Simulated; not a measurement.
# F8Pd2, r2SCAN: a self-consistent calculation at fixed positions

Program: an electronic-structure code (development build), plane waves with its own PAW datasets. The cell matches entry 4343804 of the Crystallography Open Database, at 1.018 times its volume per atom.

## Input

Lengths are in Å, energies in eV and positions fractional. Keys for the starting density, mixing and convergence are left out.

```yaml
crystal:
  lattice:
    - [0.0, 4.64743361, 2.93130336]
    - [4.69722754, 0.0, 2.93130336]
    - [4.69722754, 4.64743361, 0.0]
  atoms:
    - { symbol: F, position: [0.975, 0.025, 0.289] }
    - { symbol: F, position: [0.025, 0.975, 0.711] }
    - { symbol: F, position: [0.539, 0.961, 0.225] }
    - { symbol: F, position: [0.961, 0.539, 0.275] }
    - { symbol: F, position: [0.472, 0.506, 0.81] }
    - { symbol: F, position: [0.506, 0.472, 0.212] }
    - { symbol: F, position: [0.038, 0.44, 0.744] }
    - { symbol: F, position: [0.44, 0.038, 0.778] }
    - { symbol: Pd, position: [0.995, 0.995, 0.005] }
    - { symbol: Pd, position: [0.245, 0.245, 0.255] }
kpoints:
  mp_grid: { grid: [4, 4, 4], shift: [0.5, 0.5, 0.0] }
magnetization:
  spin_polarized: false
scf:
  occupations: { method: methfessel_paxton, width: 0.0113 }
  lower_state_search: "off"
hamiltonian:
  pseudopotentials: { kind: paw }
  xc: r2scan
basis:
  ecutwfc: 500
```

## Result

- Free energy: -20439.2721 eV per cell, -2043.9272 eV per atom (its zero depends on the PAW datasets)
- Energy extrapolated to zero smearing: -20439.2721 eV per cell
- Valence electrons: 92
- k-points at the start of the run: 15
- Spin: not polarised

Electrons near each atom are the smooth valence density's integral over a sphere (radii in Å: F 0.96, Pd 1.40). The spheres may overlap, only waves up to 11 Å⁻¹ are summed, and the values aren't ionic charges.

| Atom | Electrons |
|---|---|
| F 1 | 6.72 |
| F 2 | 6.72 |
| F 3 | 6.72 |
| F 4 | 6.72 |
| F 5 | 6.60 |
| F 6 | 6.60 |
| F 7 | 6.60 |
| F 8 | 6.60 |
| Pd 9 | 17.67 |
| Pd 10 | 17.67 |

Long-wave Fourier components of the smooth valence density, as its integral over the cell times exp(-iG·r), in electrons:

| h k l | d, Å | Re | Im |
|---|---|---|---|
| 0 0 1 | 4.385 | 15.2 | -14.4 |
| 0 1 0 | 4.385 | 14.4 | -15.2 |
| 1 0 0 | 4.385 | 14.4 | -15.2 |
| 1 1 1 | 4.385 | 15.2 | 14.4 |
| 1 1 2 | 3.304 | 26.7 | 0.00 |
| 1 -1 0 | 3.304 | 26.7 | 0.00 |
| 0 1 2 | 2.648 | 10.3 | 8.97 |
| 0 2 1 | 2.648 | 8.97 | 10.3 |
| 1 2 2 | 2.648 | 10.3 | -8.97 |
| 1 -1 -1 | 2.648 | 8.97 | 10.3 |
| 1 0 2 | 2.630 | 9.70 | 10.8 |
| 1 -1 1 | 2.630 | 10.8 | -9.70 |
| 2 0 1 | 2.630 | 10.8 | 9.70 |
| 2 1 2 | 2.630 | 9.70 | -10.8 |

This state isn't known to be the ground state.
